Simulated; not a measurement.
# Cl8Y6, PBE: a self-consistent calculation at fixed positions

Program: an electronic-structure code (development build), plane waves with its own PAW datasets. The cell is a known structure type with other elements put in, then strained and with its atoms displaced. It was generated, and needn't be a real material.

## Input

Lengths are in Å, energies in eV and positions fractional. Keys for the starting density, mixing and convergence are left out.

```yaml
crystal:
  lattice:
    - [-4.515353, 4.588375, 4.631663]
    - [4.46437, -4.461659, 4.453963]
    - [4.563698, 4.510003, -4.504947]
  atoms:
    - { symbol: Cl, position: [0.143057, 0.116683, 0.159828] }
    - { symbol: Cl, position: [0.853972, 0.504734, 0.000324] }
    - { symbol: Cl, position: [0.478715, 0.998305, 0.338378] }
    - { symbol: Cl, position: [0.00997, 0.854804, 0.529719] }
    - { symbol: Cl, position: [0.361694, 0.504896, 0.008146] }
    - { symbol: Cl, position: [0.612687, 0.603239, 0.619798] }
    - { symbol: Cl, position: [0.005363, 0.335678, 0.487589] }
    - { symbol: Cl, position: [0.483649, 0.972559, 0.85979] }
    - { symbol: "Y", position: [0.235377, 0.619657, 0.337226] }
    - { symbol: "Y", position: [0.372367, 0.26484, 0.608075] }
    - { symbol: "Y", position: [0.747145, 0.873314, 0.152287] }
    - { symbol: "Y", position: [0.10712, 0.728721, 0.882968] }
    - { symbol: "Y", position: [0.638987, 0.37893, 0.260124] }
    - { symbol: "Y", position: [0.862681, 0.128955, 0.767246] }
kpoints:
  mp_grid: { grid: [3, 3, 3], shift: [0.5, 0.0, 0.5] }
magnetization:
  spin_polarized: false
scf:
  occupations: { method: fermi_dirac, width: 0.0163 }
  lower_state_search: "off"
hamiltonian:
  pseudopotentials: { kind: paw }
  xc: pbe
basis:
  ecutwfc: 420
```

## Result

- Free energy: -31743.1420 eV per cell, -2267.3673 eV per atom (its zero depends on the PAW datasets)
- Energy extrapolated to zero smearing: -31743.1366 eV per cell
- Valence electrons: 122
- k-points at the start of the run: 14
- Spin: not polarised

Electrons near each atom are the smooth valence density's integral over a sphere (radii in Å: Cl 1.28, Y 1.40). The spheres may overlap, only waves up to 11 Å⁻¹ are summed, and the values aren't ionic charges.

| Atom | Electrons |
|---|---|
| Cl 1 | 6.21 |
| Cl 2 | 6.23 |
| Cl 3 | 6.21 |
| Cl 4 | 6.18 |
| Cl 5 | 6.20 |
| Cl 6 | 6.23 |
| Cl 7 | 6.19 |
| Cl 8 | 6.17 |
| Y 9 | 8.79 |
| Y 10 | 8.81 |
| Y 11 | 8.77 |
| Y 12 | 8.78 |
| Y 13 | 8.77 |
| Y 14 | 8.76 |

Long-wave Fourier components of the smooth valence density, as its integral over the cell times exp(-iG·r), in electrons:

| h k l | d, Å | Re | Im |
|---|---|---|---|
| 1 0 0 | 6.519 | 0.56 | -0.87 |
| 0 0 1 | 6.442 | 0.18 | -4.52 |
| 1 0 -1 | 6.440 | 2.63 | -0.37 |
| 1 -1 0 | 6.372 | -0.76 | -1.02 |
| 0 1 0 | 6.366 | -2.43 | 0.49 |
| 0 1 -1 | 6.339 | -0.71 | 4.94 |
| 1 -1 1 | 4.548 | -4.31 | 1.88 |
| 1 1 -1 | 4.541 | 0.79 | -1.16 |
| 1 -1 -1 | 4.514 | -4.72 | 1.11 |
| 1 0 1 | 3.749 | 2.42 | 9.17 |
| 2 0 -1 | 3.748 | 3.48 | -11.1 |
| 2 -1 0 | 3.736 | -3.81 | 7.78 |
| 1 1 0 | 3.732 | 3.86 | 8.26 |
| 2 -1 -1 | 3.712 | -4.84 | 8.46 |

This state isn't known to be the ground state.
